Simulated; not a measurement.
# Te4CdAl2, a composed functional: a self-consistent calculation at fixed positions

Program: an electronic-structure code (development build), plane waves with its own PAW datasets. The cell matches entry 1537370 of the Crystallography Open Database, at 0.990 times its volume per atom.

## Input

Lengths are in Å, energies in eV and positions fractional. Keys for the starting density, mixing and convergence are left out.

```yaml
crystal:
  lattice:
    - [-2.99566259, 2.99566259, 6.08501751]
    - [2.99566259, -2.99566259, 6.08501751]
    - [2.99566259, 2.99566259, -6.08501751]
  atoms:
    - { symbol: Te, position: [0.375, 0.375, 0.5] }
    - { symbol: Te, position: [0.625, 0.125, 0.0] }
    - { symbol: Te, position: [0.875, 0.875, 0.5] }
    - { symbol: Te, position: [0.125, 0.625, 0.0] }
    - { symbol: Cd, position: [0.0, 0.0, 0.0] }
    - { symbol: Al, position: [0.75, 0.25, 0.5] }
    - { symbol: Al, position: [0.5, 0.5, 0.0] }
kpoints:
  mp_grid: { grid: [4, 4, 4], shift: [0.5, 0.5, 0.5] }
magnetization:
  spin_polarized: false
scf:
  occupations: { method: fermi_dirac, width: 0.0396 }
  lower_state_search: "off"
hamiltonian:
  pseudopotentials: { kind: paw }
  xc: { exchange: { rpbe: 0.65, slater: 0.35 }, correlation: pbe }
basis:
  ecutwfc: 420
```

## Result

- Free energy: -36893.2540 eV per cell, -5270.4649 eV per atom (its zero depends on the PAW datasets)
- Energy extrapolated to zero smearing: -36893.2540 eV per cell
- Valence electrons: 90
- k-points at the start of the run: 12
- Spin: not polarised

Electrons near each atom are the smooth valence density's integral over a sphere (radii in Å: Te 1.40, Cd 1.40, Al 1.40). The spheres may overlap, only waves up to 11 Å⁻¹ are summed, and the values aren't ionic charges.

| Atom | Electrons |
|---|---|
| Te 1 | 14.26 |
| Te 2 | 14.26 |
| Te 3 | 14.26 |
| Te 4 | 14.26 |
| Cd 5 | 19.04 |
| Al 6 | 2.12 |
| Al 7 | 2.11 |

Long-wave Fourier components of the smooth valence density, as its integral over the cell times exp(-iG·r), in electrons:

| h k l | d, Å | Re | Im |
|---|---|---|---|
| 1 1 -1 | 6.085 | 17.8 | 0.00 |
| 0 1 0 | 5.375 | 15.6 | -1.65 |
| 0 1 -1 | 5.375 | 15.6 | 1.65 |
| 1 0 0 | 5.375 | 15.6 | 1.65 |
| 1 0 -1 | 5.375 | 15.6 | -1.65 |
| 0 0 1 | 4.237 | 15.9 | 0.00 |
| 1 -1 0 | 4.237 | 15.9 | 0.00 |
| 2 0 -1 | 3.477 | 16.2 | -42.4 |
| 0 2 -1 | 3.477 | 16.2 | -42.4 |
| 1 1 0 | 3.477 | 16.2 | 42.4 |
| 1 1 -2 | 3.477 | 16.2 | 42.4 |
| 1 2 -2 | 3.359 | 13.7 | -0.55 |
| 1 2 -1 | 3.359 | 13.7 | 0.55 |
| 2 1 -2 | 3.359 | 13.7 | 0.55 |

This state isn't known to be the ground state.
